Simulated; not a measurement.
# As2CaZn2In2Na2S4, PBE: a self-consistent calculation at fixed positions

Program: an electronic-structure code (development build), plane waves with its own PAW datasets. The cell is a stack of two films. It was generated, and needn't be a real material.

## Input

Lengths are in Å, energies in eV and positions fractional. Keys for the starting density, mixing and convergence are left out.

```yaml
crystal:
  lattice:
    - [7.004241, -0.113511, 0.156791]
    - [0.064606, -3.973278, 0.01673]
    - [0.242124, -0.045391, 10.81507]
  atoms:
    - { symbol: As, position: [0.12188, 0.27584, 0.052813] }
    - { symbol: As, position: [0.62898, 0.764294, 0.173925] }
    - { symbol: Ca, position: [0.856761, 0.235447, 0.282797] }
    - { symbol: Zn, position: [0.481105, 0.290666, 0.054506] }
    - { symbol: Zn, position: [0.225087, 0.774252, 0.176501] }
    - { symbol: In, position: [0.578391, 0.547259, 0.595121] }
    - { symbol: In, position: [0.448601, 0.038662, 0.871568] }
    - { symbol: Na, position: [0.073083, 0.049213, 0.61603] }
    - { symbol: Na, position: [0.942107, 0.558949, 0.884176] }
    - { symbol: S, position: [0.460233, 0.038337, 0.476315] }
    - { symbol: S, position: [0.298985, 0.540473, 0.735563] }
    - { symbol: S, position: [0.866479, 0.547073, 0.469148] }
    - { symbol: S, position: [0.72354, 0.066823, 0.73097] }
kpoints:
  mp_grid: { grid: [3, 5, 2], shift: [0.0, 0.5, 0.0] }
magnetization:
  spin_polarized: false
scf:
  occupations: { method: methfessel_paxton, width: 0.0186 }
  lower_state_search: "off"
hamiltonian:
  pseudopotentials: { kind: paw }
  xc: pbe
basis:
  ecutwfc: 420
```

## Result

- Free energy: -35948.5068 eV per cell, -2765.2698 eV per atom (its zero depends on the PAW datasets)
- Energy extrapolated to zero smearing: -35948.5067 eV per cell
- Valence electrons: 132
- k-points at the start of the run: 16
- Spin: not polarised

Electrons near each atom are the smooth valence density's integral over a sphere (radii in Å: As 1.40, Ca 1.40, Zn 1.40, In 1.40, Na 1.40, S 1.32). The spheres may overlap, only waves up to 11 Å⁻¹ are summed, and the values aren't ionic charges.

| Atom | Electrons |
|---|---|
| As 1 | 14.11 |
| As 2 | 13.97 |
| Ca 3 | 8.62 |
| Zn 4 | 11.47 |
| Zn 5 | 11.09 |
| In 6 | 11.64 |
| In 7 | 11.59 |
| Na 8 | 8.27 |
| Na 9 | 8.32 |
| S 10 | 5.27 |
| S 11 | 5.36 |
| S 12 | 5.44 |
| S 13 | 5.40 |

Long-wave Fourier components of the smooth valence density, as its integral over the cell times exp(-iG·r), in electrons:

| h k l | d, Å | Re | Im |
|---|---|---|---|
| 0 0 1 | 10.807 | 20.3 | -4.36 |
| 1 0 0 | 6.996 | -13.3 | -1.13 |
| 1 0 1 | 5.996 | -0.26 | -19.2 |
| 1 0 -1 | 5.757 | -5.17 | -12.8 |
| 0 0 2 | 5.403 | 2.49 | -28.6 |
| 1 0 2 | 4.372 | -9.42 | -1.06 |
| 1 0 -2 | 4.187 | 6.73 | -15.8 |
| 0 1 0 | 3.972 | -1.03 | -6.14 |
| 0 1 1 | 3.737 | 5.35 | -8.50 |
| 0 1 -1 | 3.719 | -5.92 | -8.78 |
| 0 0 3 | 3.602 | -14.2 | 6.71 |
| 1 1 0 | 3.503 | -10.1 | -15.1 |
| 2 0 0 | 3.498 | 16.3 | -13.6 |
| 1 -1 0 | 3.407 | 0.53 | 0.00 |

This state isn't known to be the ground state.
